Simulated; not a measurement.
# O6Cr2, r2SCAN: a self-consistent calculation at fixed positions

Program: an electronic-structure code (development build), plane waves with its own PAW datasets. The cell is strained, with displaced atoms. It was generated, and needn't be a real material.

## Input

Lengths are in Å, energies in eV and positions fractional. Keys for the starting density, mixing and convergence are left out.

```yaml
crystal:
  lattice:
    - [2.37156007, 4.20396673, -0.01808331]
    - [2.36522688, -4.20042231, -0.05121973]
    - [0.08310865, -0.02223939, -5.47621794]
  atoms:
    - { symbol: O, position: [0.14394357, 0.4614366, 0.75430614], spin: 0.0 }
    - { symbol: O, position: [0.46916583, 0.14992501, 0.25124816], spin: 0.0 }
    - { symbol: Cr, position: [0.89663108, 0.09575226, 0.74703428], spin: 3.0 }
    - { symbol: Cr, position: [0.09888854, 0.89668813, 0.2435339], spin: 3.0 }
    - { symbol: O, position: [0.88642433, 0.88009007, 0.99860655], spin: 0.0 }
    - { symbol: O, position: [0.88116853, 0.87766896, 0.49989491], spin: 0.0 }
    - { symbol: O, position: [0.65775785, 0.20746307, 0.74918019], spin: 0.0 }
    - { symbol: O, position: [0.20562001, 0.65193929, 0.24907584], spin: 0.0 }
kpoints:
  mp_grid: { grid: [4, 5, 4], shift: [0.0, 0.0, 0.5] }
magnetization:
  spin_polarized: true
scf:
  occupations: { method: fermi_dirac }
hamiltonian:
  pseudopotentials: { kind: paw }
  xc: r2scan
basis:
  ecutwfc: 500
```

## Result

- Free energy: -10171.1721 eV per cell, -1271.3965 eV per atom (its zero depends on the PAW datasets)
- Energy extrapolated to zero smearing: -10171.1720 eV per cell
- Valence electrons: 64
- k-points at the start of the run: 40
- Spin: collinear, with every site's spin moment under 0.01 μB

Electrons near each atom are the smooth valence density's integral over a sphere (radii in Å: O 0.95, Cr 1.40). The spheres may overlap, only waves up to 11 Å⁻¹ are summed, and the values aren't ionic charges.

| Atom | Electrons |
|---|---|
| O 1 | 5.76 |
| O 2 | 5.72 |
| Cr 3 | 17.50 |
| Cr 4 | 17.39 |
| O 5 | 5.88 |
| O 6 | 5.83 |
| O 7 | 5.82 |
| O 8 | 5.80 |

Long-wave Fourier components of the smooth valence density, as the integral over the cell of the density times exp(-iG·r), in electrons:

| h k l | d, Å | Re | Im |
|---|---|---|---|
| 0 0 1 | 5.474 | 0.36 | 0.04 |
| 1 -1 0 | 4.202 | 2.90 | -0.25 |
| 1 0 0 | 4.128 | 21.7 | 1.45 |
| 0 1 0 | 4.122 | 21.3 | 1.38 |
| 1 -1 -1 | 3.346 | 24.1 | -0.70 |
| 0 1 1 | 3.341 | 17.1 | -2.78 |
| 1 0 1 | 3.332 | -16.8 | 2.97 |
| 1 -1 1 | 3.320 | -24.0 | -0.23 |
| 1 0 -1 | 3.262 | 17.4 | -4.10 |
| 0 1 -1 | 3.247 | -16.8 | 3.37 |
| 0 0 2 | 2.737 | -25.4 | -0.74 |
| 2 -1 0 | 2.413 | 6.28 | 13.0 |
| 1 -2 0 | 2.409 | 5.90 | -13.5 |
| 1 1 0 | 2.368 | 15.1 | 18.2 |

This state isn't known to be the ground state.
